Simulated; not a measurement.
# Si16C15B, PBE: a self-consistent calculation at fixed positions

Program: an electronic-structure code (development build), plane waves with its own PAW datasets. The cell is a slab in vacuum. It was generated, and needn't be a real material.

## Input

Lengths are in Å, energies in eV and positions fractional. Keys for the starting density, mixing and convergence are left out.

```yaml
crystal:
  lattice:
    - [12.41357468, 0.0, 0.0]
    - [-6.20678734, 10.75047102, 0.0]
    - [0.0, 0.0, 12.0]
  atoms:
    - { symbol: Si, position: [0.0, 0.0, 0.5] }
    - { symbol: Si, position: [0.0, 0.25, 0.5] }
    - { symbol: Si, position: [0.0, 0.5, 0.5] }
    - { symbol: Si, position: [0.0, 0.75, 0.5] }
    - { symbol: Si, position: [0.25, 0.0, 0.5] }
    - { symbol: Si, position: [0.25, 0.25, 0.5] }
    - { symbol: Si, position: [0.25, 0.5, 0.5] }
    - { symbol: Si, position: [0.25, 0.75, 0.5] }
    - { symbol: Si, position: [0.5, 0.0, 0.5] }
    - { symbol: Si, position: [0.5, 0.25, 0.5] }
    - { symbol: Si, position: [0.5, 0.5, 0.5] }
    - { symbol: Si, position: [0.5, 0.75, 0.5] }
    - { symbol: Si, position: [0.75, 0.0, 0.5] }
    - { symbol: Si, position: [0.75, 0.25, 0.5] }
    - { symbol: Si, position: [0.75, 0.5, 0.5] }
    - { symbol: Si, position: [0.75, 0.75, 0.5] }
    - { symbol: C, position: [0.083333333, 0.166666667, 0.5] }
    - { symbol: C, position: [0.083333333, 0.416666667, 0.5] }
    - { symbol: C, position: [0.083333333, 0.666666667, 0.5] }
    - { symbol: C, position: [0.083333333, 0.916666667, 0.5] }
    - { symbol: C, position: [0.333333333, 0.166666667, 0.5] }
    - { symbol: C, position: [0.333333333, 0.416666667, 0.5] }
    - { symbol: C, position: [0.333333333, 0.666666667, 0.5] }
    - { symbol: C, position: [0.333333333, 0.916666667, 0.5] }
    - { symbol: C, position: [0.583333333, 0.166666667, 0.5] }
    - { symbol: C, position: [0.583333333, 0.416666667, 0.5] }
    - { symbol: C, position: [0.583333333, 0.666666667, 0.5] }
    - { symbol: C, position: [0.583333333, 0.916666667, 0.5] }
    - { symbol: C, position: [0.833333333, 0.166666667, 0.5] }
    - { symbol: C, position: [0.833333333, 0.416666667, 0.5] }
    - { symbol: C, position: [0.833333333, 0.666666667, 0.5] }
    - { symbol: B, position: [0.833333333, 0.916666667, 0.5], spin: 1.0 }
kpoints:
  mp_grid: { grid: [2, 2, 1], shift: [0.0, 0.0, 0.0] }
magnetization:
  spin_polarized: true
scf:
  occupations: { method: fermi_dirac, width: 0.0126 }
hamiltonian:
  pseudopotentials: { kind: paw }
  xc: pbe
basis:
  ecutwfc: 420
```

## Result

- Free energy: -14081.5049 eV per cell, -440.0470 eV per atom (its zero depends on the PAW datasets)
- Energy extrapolated to zero smearing: -14081.5049 eV per cell
- Valence electrons: 127
- k-points at the start of the run: 2
- Spin: collinear
- Total spin moment of the cell: about 1.0 μB

Electrons near each atom are the smooth valence density's integral over a sphere (radii in Å: Si 1.40, C 1.06, B 1.15). The spheres may overlap, only waves up to 11 Å⁻¹ are summed, and the values aren't ionic charges. The spin moments are the program's own, from other spheres that don't overlap.

| Atom | Electrons | Spin moment, μB |
|---|---|---|
| Si 1 | 4.37 | 0.00 |
| Si 2 | 4.38 | 0.00 |
| Si 3 | 4.38 | 0.00 |
| Si 4 | 4.38 | 0.00 |
| Si 5 | 4.39 | 0.00 |
| Si 6 | 4.39 | 0.00 |
| Si 7 | 4.38 | 0.00 |
| Si 8 | 4.38 | 0.00 |
| Si 9 | 4.39 | 0.00 |
| Si 10 | 4.38 | 0.00 |
| Si 11 | 4.39 | 0.00 |
| Si 12 | 4.38 | 0.00 |
| Si 13 | 4.37 | 0.00 |
| Si 14 | 4.39 | 0.00 |
| Si 15 | 4.39 | 0.00 |
| Si 16 | 4.37 | 0.00 |
| C 17 | 4.18 | 0.02 |
| C 18 | 4.18 | 0.01 |
| C 19 | 4.18 | 0.01 |
| C 20 | 4.18 | 0.02 |
| C 21 | 4.18 | 0.01 |
| C 22 | 4.18 | 0.00 |
| C 23 | 4.18 | 0.01 |
| C 24 | 4.18 | 0.00 |
| C 25 | 4.18 | 0.01 |
| C 26 | 4.18 | 0.01 |
| C 27 | 4.18 | 0.02 |
| C 28 | 4.18 | 0.02 |
| C 29 | 4.18 | 0.02 |
| C 30 | 4.18 | 0.00 |
| C 31 | 4.18 | 0.02 |
| B 32 | 3.53 | 0.13 |

Long-wave Fourier components of the smooth valence density, as its integral over the cell times exp(-iG·r), in electrons:

| h k l | d, Å | Re | Im |
|---|---|---|---|
| 0 0 1 | 12.000 | -120 | 0.00 |
| 0 1 0 | 10.751 | -0.82 | -0.48 |
| 1 0 0 | 10.751 | -0.48 | -0.82 |
| 1 -1 0 | 10.751 | -0.82 | -0.48 |
| 0 1 1 | 8.007 | 0.82 | 0.48 |
| 0 1 -1 | 8.007 | 0.82 | 0.48 |
| 1 0 1 | 8.007 | 0.48 | 0.82 |
| 1 0 -1 | 8.007 | 0.48 | 0.82 |
| 1 -1 1 | 8.007 | 0.82 | 0.48 |
| 1 -1 -1 | 8.007 | 0.82 | 0.48 |
| 1 1 0 | 6.207 | 0.00 | -1.00 |
| 1 -2 0 | 6.207 | -1.00 | 0.00 |
| 2 -1 0 | 6.207 | 0.00 | -1.00 |
| 0 0 2 | 6.000 | 102 | 0.00 |

This state isn't known to be the ground state.
